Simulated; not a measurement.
# Cs2Cr2O8, PBEsol: a self-consistent calculation at fixed positions

Program: an electronic-structure code (development build), plane waves with its own PAW datasets. The cell is a known structure type with other elements put in, at an estimated volume. It was generated, and needn't be a real material.

## Input

Lengths are in Å, energies in eV and positions fractional. Keys for the starting density, mixing and convergence are left out.

```yaml
crystal:
  lattice:
    - [-3.67978377, 3.67978377, 3.2220063]
    - [3.67978377, -3.67978377, 3.2220063]
    - [3.67978377, 3.67978377, -3.2220063]
  atoms:
    - { symbol: Cs, position: [0.875, 0.125, 0.75] }
    - { symbol: Cs, position: [0.125, 0.875, 0.25] }
    - { symbol: Cr, position: [0.625, 0.375, 0.25] }
    - { symbol: Cr, position: [0.375, 0.625, 0.75] }
    - { symbol: O, position: [0.285, 0.213, 0.072] }
    - { symbol: O, position: [0.213, 0.641, 0.928] }
    - { symbol: O, position: [0.641, 0.213, 0.428] }
    - { symbol: O, position: [0.213, 0.285, 0.572] }
    - { symbol: O, position: [0.715, 0.787, 0.928] }
    - { symbol: O, position: [0.787, 0.715, 0.428] }
    - { symbol: O, position: [0.359, 0.787, 0.572] }
    - { symbol: O, position: [0.787, 0.359, 0.072] }
kpoints:
  mp_grid: { grid: [4, 4, 4], shift: [0.0, 0.0, 0.0] }
magnetization:
  spin_polarized: false
scf:
  occupations: { method: fermi_dirac }
  lower_state_search: "off"
hamiltonian:
  pseudopotentials: { kind: paw }
  xc: pbesol
basis:
  ecutwfc: 420
```

## Result

- Free energy: -22350.3223 eV per cell, -1862.5269 eV per atom (its zero depends on the PAW datasets)
- Energy extrapolated to zero smearing: -22350.1780 eV per cell
- Valence electrons: 94
- k-points at the start of the run: 13
- Spin: not polarised

Electrons near each atom are the smooth valence density's integral over a sphere (radii in Å: Cs 1.40, Cr 1.40, O 0.95). The spheres may overlap, only waves up to 11 Å⁻¹ are summed, and the values aren't ionic charges.

| Atom | Electrons |
|---|---|
| Cs 1 | 6.86 |
| Cs 2 | 6.86 |
| Cr 3 | 16.44 |
| Cr 4 | 16.44 |
| O 5 | 5.63 |
| O 6 | 5.63 |
| O 7 | 5.63 |
| O 8 | 5.63 |
| O 9 | 5.63 |
| O 10 | 5.63 |
| O 11 | 5.63 |
| O 12 | 5.63 |

Long-wave Fourier components of the smooth valence density, as its integral over the cell times exp(-iG·r), in electrons:

| h k l | d, Å | Re | Im |
|---|---|---|---|
| 0 1 0 | 4.848 | -12.4 | 0.00 |
| 0 1 -1 | 4.848 | 12.4 | 0.00 |
| 1 0 0 | 4.848 | -12.4 | 0.00 |
| 1 0 -1 | 4.848 | -12.4 | 0.00 |
| 1 -1 1 | 3.680 | -36.5 | 0.00 |
| 1 -1 -1 | 3.680 | 36.5 | 0.00 |
| 0 1 1 | 2.931 | -18.7 | 0.00 |
| 0 1 -2 | 2.931 | 18.7 | 0.00 |
| 1 0 1 | 2.931 | 18.7 | 0.00 |
| 1 0 -2 | 2.931 | 18.7 | 0.00 |
| 1 -2 0 | 2.931 | 18.7 | 0.00 |
| 1 -2 1 | 2.931 | 18.7 | 0.00 |
| 2 -1 0 | 2.931 | 18.7 | 0.00 |
| 2 -1 -1 | 2.931 | -18.7 | 0.00 |

This state isn't known to be the ground state.
